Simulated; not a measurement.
# InP, PBE: a self-consistent calculation at fixed positions

Program: an electronic-structure code (development build), plane waves with its own PAW datasets. The cell is strained, with displaced atoms. It was generated, and needn't be a real material.

## Input

Lengths are in Å, energies in eV and positions fractional. Keys for the starting density, mixing and convergence are left out.

```yaml
crystal:
  lattice:
    - [0.005929, 2.888211, 2.84969]
    - [2.841704, 0.021211, 2.834408]
    - [2.8185, 2.849725, 0.044414]
  atoms:
    - { symbol: In, position: [0.017486, 0.980076, 0.927025] }
    - { symbol: P, position: [0.24125, 0.164646, 0.328972] }
kpoints:
  mp_grid: { grid: [6, 6, 6], shift: [0.5, 0.0, 0.0] }
magnetization:
  spin_polarized: false
scf:
  occupations: { method: cold, width: 0.1634 }
  lower_state_search: "off"
hamiltonian:
  pseudopotentials: { kind: paw }
  xc: pbe
basis:
  ecutwfc: 420
```

## Result

- Free energy: -6350.9971 eV per cell, -3175.4986 eV per atom (its zero depends on the PAW datasets)
- Energy extrapolated to zero smearing: -6350.9971 eV per cell
- Valence electrons: 18
- k-points at the start of the run: 108
- Spin: not polarised

Electrons near each atom are the smooth valence density's integral over a sphere (radii in Å: In 1.40, P 1.39). The spheres may overlap, only waves up to 11 Å⁻¹ are summed, and the values aren't ionic charges.

| Atom | Electrons |
|---|---|
| In 1 | 11.99 |
| P 2 | 5.26 |

Long-wave Fourier components of the smooth valence density, as its integral over the cell times exp(-iG·r), in electrons:

| h k l | d, Å | Re | Im |
|---|---|---|---|
| 1 1 1 | 3.301 | 7.02 | 5.94 |
| 1 0 0 | 3.292 | 8.19 | -3.13 |
| 0 1 0 | 3.268 | 9.13 | -0.88 |
| 0 0 1 | 3.233 | 6.08 | 1.59 |
| 1 0 1 | 2.858 | 5.29 | 3.19 |
| 0 1 1 | 2.827 | 4.35 | 3.89 |
| 1 1 0 | 2.819 | 5.81 | -0.80 |
| 2 1 1 | 2.029 | 4.89 | 1.79 |
| 1 -1 0 | 2.016 | 4.98 | -1.27 |
| 1 2 1 | 2.007 | 4.21 | 2.89 |
| 1 1 2 | 2.004 | 3.03 | 3.70 |
| 0 1 -1 | 1.986 | 4.52 | -1.35 |
| 1 0 -1 | 1.986 | 4.10 | -2.39 |
| 2 0 1 | 1.731 | 3.62 | 0.89 |

This state isn't known to be the ground state.
